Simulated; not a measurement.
# Rh3Pb3, HSE06: a self-consistent calculation at fixed positions

Program: an electronic-structure code (development build), plane waves with its own PAW datasets. The cell matches entry 1537877 of the Crystallography Open Database, at 1.001 times its volume per atom.

## Input

Lengths are in Å, energies in eV and positions fractional. Keys for the starting density, mixing and convergence are left out.

```yaml
crystal:
  lattice:
    - [5.67975578, 0.0, 0.0]
    - [-2.83987789, 4.91881055, 0.0]
    - [0.0, 0.0, 4.42936925]
  atoms:
    - { symbol: Rh, position: [0.5, 0.0, 0.0], spin: 1.0 }
    - { symbol: Rh, position: [0.5, 0.5, 0.0], spin: -1.0 }
    - { symbol: Rh, position: [0.0, 0.5, 0.0], spin: 1.0 }
    - { symbol: Pb, position: [0.3333, 0.6667, 0.5] }
    - { symbol: Pb, position: [0.6666, 0.3333, 0.5] }
    - { symbol: Pb, position: [0.0, 0.0, 0.0] }
kpoints:
  mp_grid: { grid: [2, 2, 2], shift: [0, 0, 0] }
magnetization:
  spin_polarized: true
scf:
  occupations: { method: fermi_dirac }
hamiltonian:
  pseudopotentials: { kind: paw }
  xc: hse06
basis:
  ecutwfc: 420
```

## Result

The hybrid ran on the mesh above. Its free energy and density were then corrected to a 4×4×4 mesh, by adding the change that a PBE run showed between the two meshes.

- Free energy: -54945.9951 eV per cell, -9157.6658 eV per atom (its zero depends on the PAW datasets)
- Valence electrons: 93
- k-points at the start of the run: 8
- Spin: collinear
- Total spin moment of the cell: about 0.0 μB

Electrons near each atom are the smooth valence density's integral over a sphere (radii in Å: Rh 1.40, Pb 1.40). The spheres may overlap, only waves up to 11 Å⁻¹ are summed, and the values aren't ionic charges. The spin moments are the program's own, from other spheres that don't overlap.

| Atom | Electrons | Spin moment, μB |
|---|---|---|
| Rh 1 | 16.40 | 0.00 |
| Rh 2 | 16.40 | 0.15 |
| Rh 3 | 16.40 | -0.15 |
| Pb 4 | 12.18 | 0.00 |
| Pb 5 | 12.18 | 0.00 |
| Pb 6 | 12.00 | 0.00 |

Long-wave Fourier components of the smooth valence density, as its integral over the cell times exp(-iG·r), in electrons:

| h k l | d, Å | Re | Im |
|---|---|---|---|
| 1 0 0 | 4.919 | -14.4 | 0.00 |
| 1 -1 0 | 4.919 | -14.4 | 0.00 |
| 0 1 0 | 4.919 | -14.4 | 0.00 |
| 0 0 1 | 4.429 | 30.9 | 0.00 |
| 1 0 1 | 3.292 | 4.88 | 0.00 |
| 1 0 -1 | 3.292 | 4.88 | 0.00 |
| 1 -1 1 | 3.292 | 4.88 | 0.00 |
| 1 -1 -1 | 3.292 | 4.88 | 0.00 |
| 0 1 1 | 3.292 | 4.89 | 0.00 |
| 0 1 -1 | 3.292 | 4.89 | 0.00 |
| 2 -1 0 | 2.840 | 10.7 | 0.01 |
| 1 1 0 | 2.840 | 10.7 | 0.00 |
| 1 -2 0 | 2.840 | 10.7 | 0.00 |
| 2 0 0 | 2.459 | 26.4 | 0.00 |

This state isn't known to be the ground state.
